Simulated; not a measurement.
# Pr2Co2AlC, PBE: a self-consistent calculation at fixed positions

Program: an electronic-structure code (development build), plane waves with its own PAW datasets. The cell is strained, with displaced atoms. It was generated, and needn't be a real material.

## Input

Lengths are in Å, energies in eV and positions fractional. Keys for the starting density, mixing and convergence are left out.

```yaml
crystal:
  lattice:
    - [-2.085089, 2.953426, 4.349817]
    - [4.208386, 0.051386, -0.017693]
    - [2.161194, 3.092728, -4.410607]
  atoms:
    - { symbol: Pr, position: [0.187298, 0.694895, 0.796312] }
    - { symbol: Pr, position: [0.817672, 0.298778, 0.192946] }
    - { symbol: Co, position: [0.296966, 0.998119, 0.307468] }
    - { symbol: Co, position: [0.711899, 0.974953, 0.711077] }
    - { symbol: Al, position: [0.511156, 0.509512, 0.510697] }
    - { symbol: C, position: [0.982776, 0.974321, 0.001505] }
kpoints:
  mp_grid: { grid: [4, 5, 4], shift: [0.0, 0.5, 0.0] }
magnetization:
  spin_polarized: false
scf:
  occupations: { method: fermi_dirac }
  lower_state_search: "off"
hamiltonian:
  pseudopotentials: { kind: paw }
  xc: pbe
basis:
  ecutwfc: 420
```

## Result

- Free energy: -24910.8071 eV per cell, -4151.8012 eV per atom (its zero depends on the PAW datasets)
- Energy extrapolated to zero smearing: -24910.3528 eV per cell
- Valence electrons: 67
- k-points at the start of the run: 42
- Spin: not polarised

Electrons near each atom are the smooth valence density's integral over a sphere (radii in Å: Pr 1.40, Co 1.39, Al 1.40, C 1.06). The spheres may overlap, only waves up to 11 Å⁻¹ are summed, and the values aren't ionic charges.

| Atom | Electrons |
|---|---|
| Pr 1 | 10.41 |
| Pr 2 | 10.45 |
| Co 3 | 17.04 |
| Co 4 | 17.38 |
| Al 5 | 2.30 |
| C 6 | 3.95 |

Long-wave Fourier components of the smooth valence density, as its integral over the cell times exp(-iG·r), in electrons:

| h k l | d, Å | Re | Im |
|---|---|---|---|
| 0 0 1 | 5.018 | -1.54 | 0.81 |
| 1 0 0 | 4.926 | 0.93 | 0.59 |
| 1 0 -1 | 4.371 | 21.5 | 1.90 |
| 1 -1 -1 | 3.803 | 23.7 | -1.32 |
| 0 1 0 | 3.779 | 24.8 | 2.82 |
| 0 1 1 | 3.494 | -20.0 | -0.70 |
| 1 -1 0 | 3.414 | -14.8 | 0.92 |
| 1 0 1 | 3.022 | -7.05 | 2.22 |
| 1 -1 -2 | 2.754 | 0.09 | -0.81 |
| 1 1 0 | 2.705 | 1.44 | 0.09 |
| 0 1 -1 | 2.696 | 4.51 | -0.53 |
| 2 -1 -1 | 2.684 | 5.03 | -0.10 |
| 1 0 -2 | 2.645 | -14.0 | 0.22 |
| 2 0 -1 | 2.604 | -11.7 | 0.96 |

This state isn't known to be the ground state.
